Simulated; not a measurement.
# Dy2O2Te2, a composed functional +U: a self-consistent calculation at fixed positions

Program: an electronic-structure code (development build), plane waves with its own PAW datasets. The cell is a known structure type with other elements put in, then strained and with its atoms displaced. It was generated, and needn't be a real material.

## Input

Lengths are in Å, energies in eV and positions fractional. Keys for the starting density, mixing and convergence are left out.

```yaml
crystal:
  lattice:
    - [4.166762, -0.064027, -0.0148]
    - [-0.064027, 4.006924, -0.02825]
    - [-0.027131, -0.051786, 7.641549]
  atoms:
    - { symbol: Dy, position: [0.054972, 0.580737, 0.157494] }
    - { symbol: Dy, position: [0.459897, 0.030926, 0.803986] }
    - { symbol: O, position: [0.093998, 0.019293, 0.997439] }
    - { symbol: O, position: [0.512801, 0.517283, 0.975803] }
    - { symbol: Te, position: [0.955244, 0.456831, 0.584507] }
    - { symbol: Te, position: [0.494536, 0.10528, 0.358314] }
kpoints:
  mp_grid: { grid: [4, 5, 3], shift: [0.5, 0.0, 0.0] }
magnetization:
  spin_polarized: false
scf:
  occupations: { method: fermi_dirac }
hamiltonian:
  pseudopotentials: { kind: paw }
  xc:
    exchange: { pbe: { weight: 1.0, kappa: 0.571, mu: 0.1975 } }
    correlation: pbe
  hubbard:
    projectors: all-electron-ortho-atomic
    sites: [{ species: Dy, l: f, u_eff: 5.72 }]
basis:
  ecutwfc: 420
```

## Result

- Free energy: -36174.3183 eV per cell, -6029.0531 eV per atom (its zero depends on the PAW datasets)
- Energy extrapolated to zero smearing: -36174.2067 eV per cell
- Valence electrons: 84
- k-points at the start of the run: 30
- Spin: not polarised

Electrons near each atom are the smooth valence density's integral over a sphere (radii in Å: Dy 1.40, O 0.95, Te 1.40). The spheres may overlap, only waves up to 11 Å⁻¹ are summed, and the values aren't ionic charges.

| Atom | Electrons |
|---|---|
| Dy 1 | 17.94 |
| Dy 2 | 17.95 |
| O 3 | 5.63 |
| O 4 | 5.55 |
| Te 5 | 14.09 |
| Te 6 | 14.10 |

Eigenvalues of the Hubbard occupation matrices (for one spin):

- Dy 1 4f: 0.01 0.01 0.77 0.99 1.00 1.00 1.00
- Dy 2 4f: 0.00 0.01 0.78 0.99 0.99 1.00 1.00

Long-wave Fourier components of the smooth valence density, as its integral over the cell times exp(-iG·r), in electrons:

| h k l | d, Å | Re | Im |
|---|---|---|---|
| 0 0 1 | 7.641 | 6.08 | -1.00 |
| 1 0 0 | 4.165 | -1.77 | -8.59 |
| 0 1 0 | 4.005 | -0.46 | -5.86 |
| 0 0 2 | 3.820 | -4.02 | -1.37 |
| 1 0 -1 | 3.668 | 2.39 | 2.65 |
| 1 0 1 | 3.646 | -2.73 | -19.8 |
| 0 1 -1 | 3.568 | -3.17 | -1.62 |
| 0 1 1 | 3.527 | 5.99 | 20.2 |
| 1 -1 0 | 2.933 | -31.3 | -15.2 |
| 1 1 0 | 2.843 | -27.4 | 5.35 |
| 1 0 -2 | 2.826 | 9.52 | 38.3 |
| 1 0 2 | 2.805 | 10.7 | -31.8 |
| 0 1 -2 | 2.784 | -20.1 | -30.3 |
| 0 1 2 | 2.745 | -0.48 | 29.1 |

This state isn't known to be the ground state.
